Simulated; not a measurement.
# Cs2Tm2Cd2Pt6, RPBE: a self-consistent calculation at fixed positions

Program: an electronic-structure code (development build), plane waves with its own PAW datasets. The cell is a known structure type with other elements put in, at an estimated volume. It was generated, and needn't be a real material.

## Input

Lengths are in Å, energies in eV and positions fractional. Keys for the starting density, mixing and convergence are left out.

```yaml
crystal:
  lattice:
    - [4.071666, 0.0, 0.0]
    - [2.035833, -7.684734, 0.0]
    - [0.0, 0.0, -10.684813]
  atoms:
    - { symbol: Cs, position: [0.2519, 0.4962, 0.25] }
    - { symbol: Cs, position: [0.7481, 0.5038, 0.75] }
    - { symbol: Tm, position: [0.0, 0.0, 0.5] }
    - { symbol: Tm, position: [0.0, 0.0, 0.0] }
    - { symbol: Cd, position: [0.45906, 0.08188, 0.75] }
    - { symbol: Cd, position: [0.54094, 0.91812, 0.25] }
    - { symbol: Pt, position: [0.37745, 0.2451, 0.54389] }
    - { symbol: Pt, position: [0.62255, 0.7549, 0.04389] }
    - { symbol: Pt, position: [0.62255, 0.7549, 0.45611] }
    - { symbol: Pt, position: [0.37745, 0.2451, 0.95611] }
    - { symbol: Pt, position: [0.06366, 0.87268, 0.75] }
    - { symbol: Pt, position: [0.93634, 0.12732, 0.25] }
kpoints:
  mp_grid: { grid: [5, 3, 2], shift: [0.0, 0.5, 0.0] }
magnetization:
  spin_polarized: false
scf:
  occupations: { method: fermi_dirac }
  lower_state_search: "off"
hamiltonian:
  pseudopotentials: { kind: paw }
  xc: rpbe
basis:
  ecutwfc: 420
```

## Result

- Free energy: -128953.5987 eV per cell, -10746.1332 eV per atom (its zero depends on the PAW datasets)
- Energy extrapolated to zero smearing: -128953.0785 eV per cell
- Valence electrons: 212
- k-points at the start of the run: 16
- Spin: not polarised

Electrons near each atom are the smooth valence density's integral over a sphere (radii in Å: Cs 1.40, Tm 1.40, Cd 1.40, Pt 1.40). The spheres may overlap, only waves up to 11 Å⁻¹ are summed, and the values aren't ionic charges.

| Atom | Electrons |
|---|---|
| Cs 1 | 6.71 |
| Cs 2 | 6.71 |
| Tm 3 | 20.94 |
| Tm 4 | 20.94 |
| Cd 5 | 19.05 |
| Cd 6 | 19.05 |
| Pt 7 | 16.94 |
| Pt 8 | 16.94 |
| Pt 9 | 16.94 |
| Pt 10 | 16.94 |
| Pt 11 | 16.98 |
| Pt 12 | 16.98 |

Long-wave Fourier components of the smooth valence density, as its integral over the cell times exp(-iG·r), in electrons:

| h k l | d, Å | Re | Im |
|---|---|---|---|
| 0 1 0 | 7.685 | 85.7 | 0.00 |
| 0 1 1 | 6.239 | 12.0 | 0.00 |
| 0 1 -1 | 6.239 | -12.0 | 0.00 |
| 0 0 2 | 5.342 | 14.3 | 0.00 |
| 0 1 2 | 4.386 | 1.17 | 0.00 |
| 0 1 -2 | 4.386 | 1.17 | 0.00 |
| 1 0 0 | 3.936 | -8.30 | 0.00 |
| 1 1 0 | 3.936 | -8.30 | 0.00 |
| 0 2 0 | 3.842 | 6.97 | 0.00 |
| 1 0 1 | 3.693 | 19.0 | 0.00 |
| 1 0 -1 | 3.693 | -19.0 | 0.00 |
| 1 1 1 | 3.693 | -19.0 | 0.00 |
| 1 1 -1 | 3.693 | 19.0 | 0.00 |
| 0 2 1 | 3.616 | 1.61 | 0.00 |

This state isn't known to be the ground state.
